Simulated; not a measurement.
# K2H2, r2SCAN: a self-consistent calculation at fixed positions

Program: an electronic-structure code (development build), plane waves with its own PAW datasets. The cell is strained, with displaced atoms. It was generated, and needn't be a real material.

## Input

Lengths are in Å, energies in eV and positions fractional. Keys for the starting density, mixing and convergence are left out.

```yaml
crystal:
  lattice:
    - [-2.792906, 5.666199, 2.986705]
    - [3.007142, 0.136805, 2.92733]
    - [3.108773, 2.973446, 0.035174]
  atoms:
    - { symbol: K, position: [0.013167, 0.026207, 0.992074] }
    - { symbol: K, position: [0.513972, 0.453146, 0.027522] }
    - { symbol: H, position: [0.224857, 0.644602, 0.505554] }
    - { symbol: H, position: [0.724981, 0.219878, 0.530592] }
kpoints:
  mp_grid: { grid: [3, 5, 5], shift: [0.5, 0.5, 0.0] }
magnetization:
  spin_polarized: false
scf:
  occupations: { method: fermi_dirac }
  lower_state_search: "off"
hamiltonian:
  pseudopotentials: { kind: paw }
  xc: r2scan
basis:
  ecutwfc: 500
```

## Result

- Free energy: -3117.8146 eV per cell, -779.4536 eV per atom (its zero depends on the PAW datasets)
- Energy extrapolated to zero smearing: -3117.8146 eV per cell
- Valence electrons: 20
- k-points at the start of the run: 38
- Spin: not polarised

Electrons near each atom are the smooth valence density's integral over a sphere (radii in Å: K 1.40, H 0.66). The spheres may overlap, only waves up to 11 Å⁻¹ are summed, and the values aren't ionic charges.

| Atom | Electrons |
|---|---|
| K 1 | 7.83 |
| K 2 | 7.82 |
| H 3 | 0.61 |
| H 4 | 0.60 |

Long-wave Fourier components of the smooth valence density, as its integral over the cell times exp(-iG·r), in electrons:

| h k l | d, Å | Re | Im |
|---|---|---|---|
| 1 0 0 | 6.653 | 0.00 | 0.04 |
| 0 1 1 | 3.675 | 0.61 | -1.20 |
| 1 0 1 | 3.518 | 0.02 | 1.28 |
| 1 1 1 | 3.491 | 9.64 | -1.75 |
| 0 1 0 | 3.484 | -0.24 | -2.75 |
| 0 0 1 | 3.435 | 9.28 | -0.48 |
| 2 0 0 | 3.326 | 9.09 | -2.43 |
| 1 -1 0 | 3.280 | 8.77 | -1.12 |
| 1 -1 -1 | 2.999 | 11.6 | -1.15 |
| 1 1 0 | 2.924 | 11.0 | 0.71 |
| 2 0 1 | 2.863 | 11.0 | -1.89 |
| 1 0 -1 | 2.732 | 0.09 | -0.95 |
| 2 1 1 | 2.719 | -0.54 | -1.28 |
| 2 -1 0 | 2.593 | 0.79 | 1.95 |

This state isn't known to be the ground state.
